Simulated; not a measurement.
# Sn8O16, LDA +U: a self-consistent calculation at fixed positions

Program: an electronic-structure code (development build), plane waves with its own PAW datasets. The cell is a crystal's, with a point defect. It was generated, and needn't be a real material.

## Input

Lengths are in Å, energies in eV and positions fractional. Keys for the starting density, mixing and convergence are left out.

```yaml
crystal:
  lattice:
    - [4.71638711, 4.71638711, 0.0]
    - [-4.71638711, 4.71638711, 0.0]
    - [0.0, 0.0, 6.22563098]
  atoms:
    - { symbol: Sn, position: [0.0, 0.006162441, 0.007860257] }
    - { symbol: Sn, position: [0.0, 0.006162441, 0.492139743] }
    - { symbol: Sn, position: [0.5, 0.5, 0.0] }
    - { symbol: Sn, position: [0.5, 0.5, 0.5] }
    - { symbol: Sn, position: [0.5, 0.0, 0.25] }
    - { symbol: Sn, position: [0.5, 0.0, 0.75] }
    - { symbol: Sn, position: [0.0, 0.5, 0.25] }
    - { symbol: Sn, position: [0.0, 0.490418686, 0.75] }
    - { symbol: O, position: [0.304, 0.0, 0.0] }
    - { symbol: O, position: [0.304, 0.0, 0.5] }
    - { symbol: O, position: [0.804, 0.5, 0.0] }
    - { symbol: O, position: [0.804, 0.5, 0.5] }
    - { symbol: O, position: [0.696, 0.0, 0.0] }
    - { symbol: O, position: [0.696, 0.0, 0.5] }
    - { symbol: O, position: [0.196, 0.5, 0.0] }
    - { symbol: O, position: [0.196, 0.5, 0.5] }
    - { symbol: O, position: [0.5, 0.696, 0.25] }
    - { symbol: O, position: [0.5, 0.696, 0.75] }
    - { symbol: O, position: [0.0, 0.196, 0.25] }
    - { symbol: O, position: [0.0, 0.196, 0.75] }
    - { symbol: O, position: [0.5, 0.304, 0.25] }
    - { symbol: O, position: [0.5, 0.304, 0.75] }
    - { symbol: O, position: [0.0, 0.804, 0.25] }
    - { symbol: O, position: [0.0, 0.804, 0.75], spin: -2.0 }
kpoints:
  mp_grid: { grid: [3, 3, 3], shift: [0.0, 0.0, 0.5] }
magnetization:
  spin_polarized: true
scf:
  occupations: { method: fermi_dirac }
  lower_state_search: "off"
hamiltonian:
  pseudopotentials: { kind: paw }
  xc: lda
  hubbard:
    projectors: all-electron-ortho-atomic
    sites: [{ species: O, l: p, u_eff: 6.93 }]
basis:
  ecutwfc: 420
total_charge: 1
```

## Result

- Free energy: -55889.0769 eV per cell, -2328.7115 eV per atom (its zero depends on the PAW datasets)
- Valence electrons: 207
- Spin: collinear

Electrons near each atom are the smooth valence density's integral over a sphere (radii in Å: Sn 1.40, O 0.95). The spheres may overlap, only waves up to 11 Å⁻¹ are summed, and the values aren't ionic charges. The spin moments are the program's own, from other spheres that don't overlap.

| Atom | Electrons | Spin moment, μB |
|---|---|---|
| Sn 1 | 12.82 | 0.00 |
| Sn 2 | 12.82 | 0.00 |
| Sn 3 | 12.80 | 0.00 |
| Sn 4 | 12.80 | 0.00 |
| Sn 5 | 12.79 | 0.00 |
| Sn 6 | 12.80 | 0.00 |
| Sn 7 | 12.79 | 0.00 |
| Sn 8 | 12.82 | 0.00 |
| O 9 | 5.85 | -0.01 |
| O 10 | 5.85 | -0.01 |
| O 11 | 5.85 | 0.00 |
| O 12 | 5.85 | 0.00 |
| O 13 | 5.85 | -0.01 |
| O 14 | 5.85 | -0.01 |
| O 15 | 5.85 | 0.00 |
| O 16 | 5.85 | 0.00 |
| O 17 | 5.85 | 0.00 |
| O 18 | 5.85 | 0.00 |
| O 19 | 5.90 | 0.00 |
| O 20 | 5.87 | 0.00 |
| O 21 | 5.85 | 0.00 |
| O 22 | 5.85 | 0.00 |
| O 23 | 5.85 | 0.00 |
| O 24 | 5.54 | -0.83 |

Long-wave Fourier components of the smooth valence density, as its integral over the cell times exp(-iG·r), in electrons:

| h k l | d, Å | Re | Im |
|---|---|---|---|
| 0 1 0 | 6.670 | -0.13 | -1.86 |
| 1 0 0 | 6.670 | -0.31 | 0.00 |
| 0 0 1 | 6.226 | 0.00 | -1.43 |
| 1 1 0 | 4.716 | -0.09 | -1.70 |
| 1 -1 0 | 4.716 | -0.09 | 1.70 |
| 0 1 1 | 4.551 | 0.93 | -1.11 |
| 0 1 -1 | 4.551 | -0.93 | 1.11 |
| 1 0 1 | 4.551 | 0.00 | -1.32 |
| 1 0 -1 | 4.551 | 0.00 | 1.32 |
| 1 1 1 | 3.759 | 0.81 | -1.01 |
| 1 1 -1 | 3.759 | -0.81 | 1.01 |
| 1 -1 1 | 3.759 | -0.81 | -1.01 |
| 1 -1 -1 | 3.759 | 0.81 | 1.01 |
| 0 2 0 | 3.335 | 77.7 | -0.54 |

This state isn't known to be the ground state.
